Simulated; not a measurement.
# Zn2Te2, r2SCAN: a self-consistent calculation at fixed positions

Program: an electronic-structure code (development build), plane waves with its own PAW datasets. The cell is disordered. It was generated, and needn't be a real material.

## Input

Lengths are in Å, energies in eV and positions fractional. Keys for the starting density, mixing and convergence are left out.

```yaml
crystal:
  lattice:
    - [5.95873, -0.223512, 0.74108]
    - [-0.361257, 4.980851, 0.553864]
    - [-0.68316, -0.068477, 4.116581]
  atoms:
    - { symbol: Zn, position: [0.047322, 0.334733, 0.747433] }
    - { symbol: Zn, position: [0.922565, 0.861757, 0.273601] }
    - { symbol: Te, position: [0.391298, 0.60865, 0.234193] }
    - { symbol: Te, position: [0.537955, 0.151361, 0.78654] }
kpoints:
  mp_grid: { grid: [3, 4, 4], shift: [0.0, 0.0, 0.0] }
magnetization:
  spin_polarized: false
scf:
  occupations: { method: gaussian, width: 0.0281 }
  lower_state_search: "off"
hamiltonian:
  pseudopotentials: { kind: paw }
  xc: r2scan
basis:
  ecutwfc: 500
```

## Result

- Free energy: -20638.9700 eV per cell, -5159.7425 eV per atom (its zero depends on the PAW datasets)
- Energy extrapolated to zero smearing: -20638.9689 eV per cell
- Valence electrons: 56
- k-points at the start of the run: 26
- Spin: not polarised

Electrons near each atom are the smooth valence density's integral over a sphere (radii in Å: Zn 1.40, Te 1.40). The spheres may overlap, only waves up to 11 Å⁻¹ are summed, and the values aren't ionic charges.

| Atom | Electrons |
|---|---|
| Zn 1 | 10.82 |
| Zn 2 | 10.83 |
| Te 3 | 13.91 |
| Te 4 | 13.92 |

Long-wave Fourier components of the smooth valence density, as the integral over the cell of the density times exp(-iG·r), in electrons:

| h k l | d, Å | Re | Im |
|---|---|---|---|
| 1 0 0 | 5.979 | -4.14 | -3.52 |
| 0 1 0 | 4.976 | -1.05 | -3.36 |
| 0 0 1 | 4.149 | 2.21 | -0.17 |
| 1 -1 0 | 4.008 | 0.29 | 9.49 |
| 1 1 0 | 3.664 | 2.03 | 12.9 |
| 1 0 -1 | 3.458 | -2.29 | 0.44 |
| 1 0 1 | 3.361 | -6.42 | -1.76 |
| 0 1 1 | 3.358 | 28.7 | 1.32 |
| 1 -1 -1 | 3.042 | -6.41 | 18.5 |
| 0 1 -1 | 3.039 | -27.3 | -4.96 |
| 2 0 0 | 2.990 | 21.7 | 7.03 |
| 1 1 1 | 2.826 | 5.37 | -18.9 |
| 1 -1 1 | 2.746 | 0.78 | -17.4 |
| 1 1 -1 | 2.674 | -5.37 | 19.6 |

This state isn't known to be the ground state.
